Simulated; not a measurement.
# NiRh2Se4Ir8B8Ba4, PBE: a self-consistent calculation at fixed positions

Program: an electronic-structure code (development build), plane waves with its own PAW datasets. The cell is a stack of two films. It was generated, and needn't be a real material.

## Input

Lengths are in Å, energies in eV and positions fractional. Keys for the starting density, mixing and convergence are left out.

```yaml
crystal:
  lattice:
    - [3.860586, -0.100161, -0.124872]
    - [2.091314, -5.939416, 0.006212]
    - [-0.718606, -0.245738, 21.844565]
  atoms:
    - { symbol: Ni, position: [0.637899, 0.269739, 0.037995] }
    - { symbol: Rh, position: [0.049449, 0.394817, 0.207221] }
    - { symbol: Rh, position: [0.443792, 0.662011, 0.110139] }
    - { symbol: Se, position: [0.915102, 0.495728, 0.037477] }
    - { symbol: Se, position: [0.167844, 0.972363, 0.03796] }
    - { symbol: Se, position: [0.63764, 0.247507, 0.150377] }
    - { symbol: Se, position: [0.877905, 0.789439, 0.175728] }
    - { symbol: Ir, position: [0.976298, 0.559381, 0.405326] }
    - { symbol: Ir, position: [0.837815, 0.793164, 0.586032] }
    - { symbol: Ir, position: [0.717405, 0.970799, 0.753219] }
    - { symbol: Ir, position: [0.55402, 0.21193, 0.935913] }
    - { symbol: Ir, position: [0.464745, 0.439717, 0.325803] }
    - { symbol: Ir, position: [0.377029, 0.661771, 0.507553] }
    - { symbol: Ir, position: [0.268561, 0.9128, 0.663743] }
    - { symbol: Ir, position: [0.141839, 0.071962, 0.852454] }
    - { symbol: B, position: [0.528363, 0.343473, 0.424758] }
    - { symbol: B, position: [0.431121, 0.543871, 0.601035] }
    - { symbol: B, position: [0.33598, 0.735415, 0.782636] }
    - { symbol: B, position: [0.240236, 0.956289, 0.948778] }
    - { symbol: B, position: [0.900024, 0.632076, 0.304693] }
    - { symbol: B, position: [0.727361, 0.889069, 0.468371] }
    - { symbol: B, position: [0.549321, 0.137495, 0.651948] }
    - { symbol: B, position: [0.565045, 0.326008, 0.823732] }
    - { symbol: Ba, position: [0.211322, 0.000504, 0.367788] }
    - { symbol: Ba, position: [0.15505, 0.205171, 0.533288] }
    - { symbol: Ba, position: [0.001904, 0.41271, 0.719375] }
    - { symbol: Ba, position: [0.895295, 0.594094, 0.894866] }
kpoints:
  mp_grid: { grid: [5, 3, 1], shift: [0.5, 0.5, 0.5] }
magnetization:
  spin_polarized: false
scf:
  occupations: { method: fermi_dirac }
  lower_state_search: "off"
hamiltonian:
  pseudopotentials: { kind: paw }
  xc: pbe
basis:
  ecutwfc: 420
```

## Result

- Free energy: -161043.3898 eV per cell, -5964.5700 eV per atom (its zero depends on the PAW datasets)
- Energy extrapolated to zero smearing: -161043.1209 eV per cell
- Valence electrons: 316
- k-points at the start of the run: 8
- Spin: not polarised

Electrons near each atom are the smooth valence density's integral over a sphere (radii in Å: Ni 1.38, Rh 1.40, Se 1.40, Ir 1.40, B 1.15, Ba 1.40). The spheres may overlap, only waves up to 11 Å⁻¹ are summed, and the values aren't ionic charges.

| Atom | Electrons |
|---|---|
| Ni 1 | 18.37 |
| Rh 2 | 16.18 |
| Rh 3 | 16.37 |
| Se 4 | 15.33 |
| Se 5 | 15.29 |
| Se 6 | 15.14 |
| Se 7 | 15.04 |
| Ir 8 | 16.07 |
| Ir 9 | 15.95 |
| Ir 10 | 15.82 |
| Ir 11 | 15.97 |
| Ir 12 | 16.00 |
| Ir 13 | 15.93 |
| Ir 14 | 16.01 |
| Ir 15 | 15.87 |
| B 16 | 2.67 |
| B 17 | 2.56 |
| B 18 | 2.35 |
| B 19 | 2.73 |
| B 20 | 2.63 |
| B 21 | 2.43 |
| B 22 | 2.64 |
| B 23 | 2.42 |
| Ba 24 | 7.45 |
| Ba 25 | 7.49 |
| Ba 26 | 7.49 |
| Ba 27 | 7.50 |

Long-wave Fourier components of the smooth valence density, as its integral over the cell times exp(-iG·r), in electrons:

| h k l | d, Å | Re | Im |
|---|---|---|---|
| 0 0 1 | 21.805 | 30.3 | -13.0 |
| 0 0 2 | 10.902 | 22.6 | -31.9 |
| 0 0 3 | 7.268 | -1.17 | -24.7 |
| 0 1 0 | 5.882 | -9.53 | -0.86 |
| 0 1 1 | 5.716 | 1.94 | 13.4 |
| 0 1 -1 | 5.643 | 16.4 | -102 |
| 0 0 4 | 5.451 | -15.6 | -5.90 |
| 0 1 2 | 5.233 | 14.3 | -6.50 |
| 0 1 -2 | 5.122 | -35.7 | 8.01 |
| 0 1 3 | 4.630 | 6.83 | -9.75 |
| 0 1 -3 | 4.516 | -2.88 | -20.3 |
| 0 0 5 | 4.361 | 10.9 | 9.34 |
| 0 1 4 | 4.050 | 2.08 | -10.3 |
| 0 1 -4 | 3.948 | -5.39 | -16.0 |

This state isn't known to be the ground state.
